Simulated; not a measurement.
# Gd4Si4B, r2SCAN: a self-consistent calculation at fixed positions

Program: an electronic-structure code (development build), plane waves with its own PAW datasets. The cell is a crystal's, with a point defect. It was generated, and needn't be a real material.

## Input

Lengths are in Å, energies in eV and positions fractional. Keys for the starting density, mixing and convergence are left out.

```yaml
crystal:
  lattice:
    - [8.147878, 0.00032, 0.114601]
    - [0.000155, 3.939988, 0.068939]
    - [0.082691, 0.102801, 5.843985]
  atoms:
    - { symbol: Gd, position: [0.177242, 0.252017, 0.386738] }
    - { symbol: Gd, position: [0.325999, 0.756713, 0.887433] }
    - { symbol: Gd, position: [0.680302, 0.251303, 0.097675] }
    - { symbol: Gd, position: [0.815208, 0.759238, 0.624722] }
    - { symbol: Si, position: [0.536819, 0.263375, 0.62726] }
    - { symbol: Si, position: [0.964845, 0.74477, 0.121307] }
    - { symbol: Si, position: [0.035449, 0.262818, 0.865664] }
    - { symbol: Si, position: [0.459674, 0.748164, 0.370698] }
    - { symbol: B, position: [0.536761, 0.660016, 0.595265] }
kpoints:
  mp_grid: { grid: [3, 5, 3], shift: [0.0, 0.0, 0.5] }
magnetization:
  spin_polarized: false
scf:
  occupations: { method: fermi_dirac }
  lower_state_search: standard
hamiltonian:
  pseudopotentials: { kind: paw }
  xc: r2scan
basis:
  ecutwfc: 500
```

## Result

- Free energy: -40064.8945 eV per cell, -4451.6549 eV per atom (its zero depends on the PAW datasets)
- Energy extrapolated to zero smearing: -40064.6697 eV per cell
- Valence electrons: 91
- k-points at the start of the run: 23
- Spin: not polarised

Electrons near each atom are the smooth valence density's integral over a sphere (radii in Å: Gd 1.40, Si 1.40, B 1.15). The spheres may overlap, only waves up to 11 Å⁻¹ are summed, and the values aren't ionic charges.

| Atom | Electrons |
|---|---|
| Gd 1 | 15.86 |
| Gd 2 | 15.93 |
| Gd 3 | 15.87 |
| Gd 4 | 15.97 |
| Si 5 | 4.20 |
| Si 6 | 3.36 |
| Si 7 | 3.37 |
| Si 8 | 4.25 |
| B 9 | 4.01 |

Long-wave Fourier components of the smooth valence density, as its integral over the cell times exp(-iG·r), in electrons:

| h k l | d, Å | Re | Im |
|---|---|---|---|
| 1 0 0 | 8.145 | -3.34 | 1.16 |
| 0 0 1 | 5.840 | -0.37 | 3.55 |
| 1 0 1 | 4.811 | -12.2 | -1.09 |
| 1 0 -1 | 4.684 | -7.60 | 2.91 |
| 2 0 0 | 4.073 | -23.4 | -0.99 |
| 0 1 0 | 3.938 | -0.54 | 1.76 |
| 1 -1 0 | 3.546 | 1.52 | 2.50 |
| 1 1 0 | 3.545 | 0.42 | -2.52 |
| 2 0 1 | 3.386 | -22.4 | 1.54 |
| 0 1 1 | 3.320 | -25.3 | -1.01 |
| 2 0 -1 | 3.297 | 19.0 | 1.63 |
| 0 1 -1 | 3.213 | 26.4 | -1.50 |
| 1 1 1 | 3.091 | 28.4 | 1.44 |
| 1 -1 -1 | 3.058 | -29.5 | -3.21 |

This state isn't known to be the ground state.
